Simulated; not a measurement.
# O2Cs2Cu2, PBE0: a self-consistent calculation at fixed positions

Program: an electronic-structure code (development build), plane waves with its own PAW datasets. The cell is strained, with displaced atoms. It was generated, and needn't be a real material.

## Input

Lengths are in Å, energies in eV and positions fractional. Keys for the starting density, mixing and convergence are left out.

```yaml
crystal:
  lattice:
    - [-5.155339, 0.009099, 0.00455]
    - [-0.005277, 0.00876, 5.953718]
    - [-0.011797, 5.181806, 2.984461]
  atoms:
    - { symbol: O, position: [0.767059, 0.171471, 0.722506] }
    - { symbol: O, position: [0.235284, 0.842657, 0.244948] }
    - { symbol: Cs, position: [0.739707, 0.632328, 0.685334] }
    - { symbol: Cs, position: [0.227271, 0.340186, 0.330687] }
    - { symbol: Cu, position: [0.989635, 0.013919, 0.981916], spin: 1.0 }
    - { symbol: Cu, position: [0.513598, 0.977574, 0.981497], spin: 1.0 }
kpoints:
  mp_grid: { grid: [2, 2, 2], shift: [0, 0, 0] }
magnetization:
  spin_polarized: true
scf:
  occupations: { method: fermi_dirac }
hamiltonian:
  pseudopotentials: { kind: paw }
  xc: pbe0
basis:
  ecutwfc: 420
```

## Result

The hybrid ran on the mesh above. Its free energy and density were then corrected to a 4×4×4 mesh, by adding the change that a PBE run showed between the two meshes.

- Free energy: -25732.8584 eV per cell, -4288.8097 eV per atom (its zero depends on the PAW datasets)
- Valence electrons: 68
- k-points at the start of the run: 8
- Spin: collinear, with every site's spin moment under 0.01 μB

Electrons near each atom are the smooth valence density's integral over a sphere (radii in Å: O 0.95, Cs 1.40, Cu 1.40). The spheres may overlap, only waves up to 11 Å⁻¹ are summed, and the values aren't ionic charges.

| Atom | Electrons |
|---|---|
| O 1 | 5.69 |
| O 2 | 5.61 |
| Cs 3 | 6.70 |
| Cs 4 | 6.70 |
| Cu 5 | 19.21 |
| Cu 6 | 18.74 |

Long-wave Fourier components of the smooth valence density, as the integral over the cell of the density times exp(-iG·r), in electrons:

| h k l | d, Å | Re | Im |
|---|---|---|---|
| 0 0 1 | 5.177 | 28.0 | 4.08 |
| 0 1 1 | 5.168 | 37.8 | 5.17 |
| 1 0 0 | 5.155 | 1.62 | 2.61 |
| 0 1 0 | 5.155 | 32.8 | 0.05 |
| 1 0 1 | 3.660 | -18.1 | 0.94 |
| 1 1 1 | 3.656 | 2.46 | -0.49 |
| 1 0 -1 | 3.647 | 17.6 | 2.44 |
| 1 -1 0 | 3.646 | -1.51 | 5.74 |
| 1 1 0 | 3.645 | 2.48 | -3.00 |
| 1 -1 -1 | 3.644 | -0.08 | 4.95 |
| 0 1 2 | 2.990 | 28.2 | 6.33 |
| 0 1 -1 | 2.982 | 26.4 | -0.56 |
| 0 2 1 | 2.977 | 41.7 | 5.54 |
| 1 1 2 | 2.591 | -5.98 | -2.07 |

This state isn't known to be the ground state.
